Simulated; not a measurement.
# Br8PdGa2, PBE: a self-consistent calculation at fixed positions

Program: an electronic-structure code (development build), plane waves with its own PAW datasets. The cell is strained, with displaced atoms. It was generated, and needn't be a real material.

## Input

Lengths are in Å, energies in eV and positions fractional. Keys for the starting density, mixing and convergence are left out.

```yaml
crystal:
  lattice:
    - [6.360965, 4.083208, -0.194456]
    - [6.301855, -3.990474, -0.184626]
    - [0.777215, 0.012871, -7.16943]
  atoms:
    - { symbol: Br, position: [0.320618, 0.922585, 0.856257] }
    - { symbol: Br, position: [0.101475, 0.671292, 0.155505] }
    - { symbol: Br, position: [0.675139, 0.097556, 0.164831] }
    - { symbol: Br, position: [0.920434, 0.301268, 0.8688] }
    - { symbol: Br, position: [0.38948, 0.394035, 0.685596] }
    - { symbol: Br, position: [0.624989, 0.600308, 0.301043] }
    - { symbol: Pd, position: [0.004636, 0.989886, 0.998129] }
    - { symbol: Br, position: [0.141677, 0.189205, 0.350024] }
    - { symbol: Br, position: [0.826719, 0.866672, 0.641501] }
    - { symbol: Ga, position: [0.212421, 0.194139, 0.665222] }
    - { symbol: Ga, position: [0.772165, 0.777596, 0.307712] }
kpoints:
  mp_grid: { grid: [3, 3, 3], shift: [0.0, 0.5, 0.5] }
magnetization:
  spin_polarized: false
scf:
  occupations: { method: fermi_dirac }
  lower_state_search: "off"
hamiltonian:
  pseudopotentials: { kind: paw }
  xc: pbe
basis:
  ecutwfc: 420
```

## Result

- Free energy: -36810.2298 eV per cell, -3346.3845 eV per atom (its zero depends on the PAW datasets)
- Energy extrapolated to zero smearing: -36810.2292 eV per cell
- Valence electrons: 100
- k-points at the start of the run: 14
- Spin: not polarised

Electrons near each atom are the smooth valence density's integral over a sphere (radii in Å: Br 1.40, Pd 1.40, Ga 1.40). The spheres may overlap, only waves up to 11 Å⁻¹ are summed, and the values aren't ionic charges.

| Atom | Electrons |
|---|---|
| Br 1 | 6.26 |
| Br 2 | 6.16 |
| Br 3 | 6.12 |
| Br 4 | 6.28 |
| Br 5 | 6.04 |
| Br 6 | 6.27 |
| Pd 7 | 17.60 |
| Br 8 | 6.04 |
| Br 9 | 5.99 |
| Ga 10 | 12.25 |
| Ga 11 | 12.35 |

Long-wave Fourier components of the smooth valence density, as its integral over the cell times exp(-iG·r), in electrons:

| h k l | d, Å | Re | Im |
|---|---|---|---|
| 0 0 1 | 7.143 | 8.58 | -1.93 |
| 1 0 0 | 6.834 | 23.2 | 0.03 |
| 0 1 0 | 6.745 | 24.4 | -0.72 |
| 1 1 0 | 6.274 | -4.47 | -1.78 |
| 1 0 1 | 5.138 | 37.8 | 0.26 |
| 0 1 1 | 5.092 | 35.5 | 5.96 |
| 1 1 1 | 5.072 | 34.3 | 2.98 |
| 1 0 -1 | 4.760 | -6.77 | 0.03 |
| 0 1 -1 | 4.736 | -6.22 | -1.38 |
| 1 1 -1 | 4.422 | 18.1 | -1.91 |
| 1 -1 0 | 4.037 | 37.0 | 0.22 |
| 2 1 0 | 3.736 | -3.81 | -2.65 |
| 1 2 0 | 3.692 | -6.04 | -1.02 |
| 0 0 2 | 3.571 | -10.8 | -1.67 |

This state isn't known to be the ground state.
